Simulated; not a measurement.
# Sb2Te2Ce2, PBE: a self-consistent calculation at fixed positions

Program: an electronic-structure code (development build), plane waves with its own PAW datasets. The cell is a known structure type with other elements put in, at an estimated volume. It was generated, and needn't be a real material.

## Input

Lengths are in Å, energies in eV and positions fractional. Keys for the starting density, mixing and convergence are left out.

```yaml
crystal:
  lattice:
    - [4.507476, 0.0, 0.0]
    - [0.0, 4.507476, 0.0]
    - [0.0, 0.0, 9.45333]
  atoms:
    - { symbol: Sb, position: [0.0, 0.0, 0.0] }
    - { symbol: Sb, position: [0.5, 0.5, 0.0] }
    - { symbol: Te, position: [0.0, 0.5, 0.6289] }
    - { symbol: Te, position: [0.5, 0.0, 0.3711] }
    - { symbol: Ce, position: [0.0, 0.5, 0.2685] }
    - { symbol: Ce, position: [0.5, 0.0, 0.7315] }
kpoints:
  mp_grid: { grid: [4, 4, 2], shift: [0.0, 0.0, 0.5] }
magnetization:
  spin_polarized: false
scf:
  occupations: { method: fermi_dirac }
  lower_state_search: "off"
hamiltonian:
  pseudopotentials: { kind: paw }
  xc: pbe
basis:
  ecutwfc: 420
```

## Result

- Free energy: -40086.9571 eV per cell, -6681.1595 eV per atom (its zero depends on the PAW datasets)
- Energy extrapolated to zero smearing: -40086.7125 eV per cell
- Valence electrons: 86
- k-points at the start of the run: 6
- Spin: not polarised

Electrons near each atom are the smooth valence density's integral over a sphere (radii in Å: Sb 1.40, Te 1.40, Ce 1.40). The spheres may overlap, only waves up to 11 Å⁻¹ are summed, and the values aren't ionic charges.

| Atom | Electrons |
|---|---|
| Sb 1 | 13.06 |
| Sb 2 | 13.06 |
| Te 3 | 14.14 |
| Te 4 | 14.14 |
| Ce 5 | 9.22 |
| Ce 6 | 9.22 |

Long-wave Fourier components of the smooth valence density, as its integral over the cell times exp(-iG·r), in electrons:

| h k l | d, Å | Re | Im |
|---|---|---|---|
| 0 0 1 | 9.453 | 4.92 | 0.00 |
| 0 0 2 | 4.727 | 7.16 | 0.00 |
| 0 1 1 | 4.069 | 0.00 | -3.54 |
| 0 1 -1 | 4.069 | 0.00 | 3.54 |
| 1 0 1 | 4.069 | 0.00 | 3.54 |
| 1 0 -1 | 4.069 | 0.00 | -3.54 |
| 0 1 2 | 3.262 | 0.00 | 17.8 |
| 0 1 -2 | 3.262 | 0.00 | -17.8 |
| 1 0 2 | 3.262 | 0.00 | -17.8 |
| 1 0 -2 | 3.262 | 0.00 | 17.8 |
| 1 1 0 | 3.187 | -11.1 | 0.00 |
| 1 -1 0 | 3.187 | -11.1 | 0.00 |
| 0 0 3 | 3.151 | 36.3 | 0.00 |
| 1 1 1 | 3.020 | 31.9 | 0.00 |

This state isn't known to be the ground state.
